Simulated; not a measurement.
# PrO3Ba, PBEsol +U: a self-consistent calculation at fixed positions

Program: an electronic-structure code (development build), plane waves with its own PAW datasets. The cell is a known structure type with other elements put in, at an estimated volume. It was generated, and needn't be a real material.

## Input

Lengths are in Å, energies in eV and positions fractional. Keys for the starting density, mixing and convergence are left out.

```yaml
crystal:
  lattice:
    - [4.56948082, 0.0, 0.0]
    - [0.0, 4.56948082, 0.0]
    - [0.0, 0.0, 4.56948082]
  atoms:
    - { symbol: Pr, position: [0.0, 0.0, 0.0], spin: 1.0 }
    - { symbol: O, position: [0.5, 0.0, 0.0] }
    - { symbol: O, position: [0.0, 0.5, 0.0] }
    - { symbol: O, position: [0.0, 0.0, 0.5] }
    - { symbol: Ba, position: [0.5, 0.5, 0.5] }
kpoints:
  mp_grid: { grid: [4, 4, 4], shift: [0.5, 0.5, 0.5] }
magnetization:
  spin_polarized: true
scf:
  occupations: { method: fermi_dirac }
  lower_state_search: "off"
hamiltonian:
  pseudopotentials: { kind: paw }
  xc: pbesol
  hubbard:
    projectors: all-electron-ortho-atomic
    sites: [{ species: Pr, l: f, u_eff: 7.11 }]
basis:
  ecutwfc: 420
```

## Result

- Free energy: -14391.1711 eV per cell, -2878.2342 eV per atom (its zero depends on the PAW datasets)
- Energy extrapolated to zero smearing: -14391.1711 eV per cell
- Valence electrons: 41
- k-points at the start of the run: 4
- Spin: collinear
- Total spin moment of the cell: about 1.0 μB

Electrons near each atom are the smooth valence density's integral over a sphere (radii in Å: Pr 1.40, O 0.95, Ba 1.40). The spheres may overlap, only waves up to 11 Å⁻¹ are summed, and the values aren't ionic charges. The spin moments are the program's own, from other spheres that don't overlap.

| Atom | Electrons | Spin moment, μB |
|---|---|---|
| Pr 1 | 10.45 | 1.10 |
| O 2 | 5.59 | -0.06 |
| O 3 | 5.59 | -0.06 |
| O 4 | 5.59 | -0.06 |
| Ba 5 | 7.27 | 0.00 |

Eigenvalues of the Hubbard occupation matrices (spin up; spin down):

- Pr 1 4f: 0.02 0.02 0.02 0.13 0.13 0.13 1.00; 0.00 0.02 0.02 0.02 0.07 0.07 0.07

Long-wave Fourier components of the smooth valence density, as its integral over the cell times exp(-iG·r), in electrons:

| h k l | d, Å | Re | Im |
|---|---|---|---|
| 0 0 1 | 4.569 | 8.07 | 0.00 |
| 0 1 0 | 4.569 | 8.07 | 0.00 |
| 1 0 0 | 4.569 | 8.07 | 0.00 |
| 0 1 1 | 3.231 | 5.12 | 0.00 |
| 0 1 -1 | 3.231 | 5.12 | 0.00 |
| 1 0 1 | 3.231 | 5.12 | 0.00 |
| 1 0 -1 | 3.231 | 5.12 | 0.00 |
| 1 1 0 | 3.231 | 5.12 | 0.00 |
| 1 -1 0 | 3.231 | 5.12 | 0.00 |
| 1 1 1 | 2.638 | -10.5 | 0.00 |
| 1 1 -1 | 2.638 | -10.5 | 0.00 |
| 1 -1 1 | 2.638 | -10.5 | 0.00 |
| 1 -1 -1 | 2.638 | -10.5 | 0.00 |
| 0 0 2 | 2.285 | 15.6 | 0.00 |

This state isn't known to be the ground state. An open f shell has many self-consistent states, and a run often ends in a higher one.
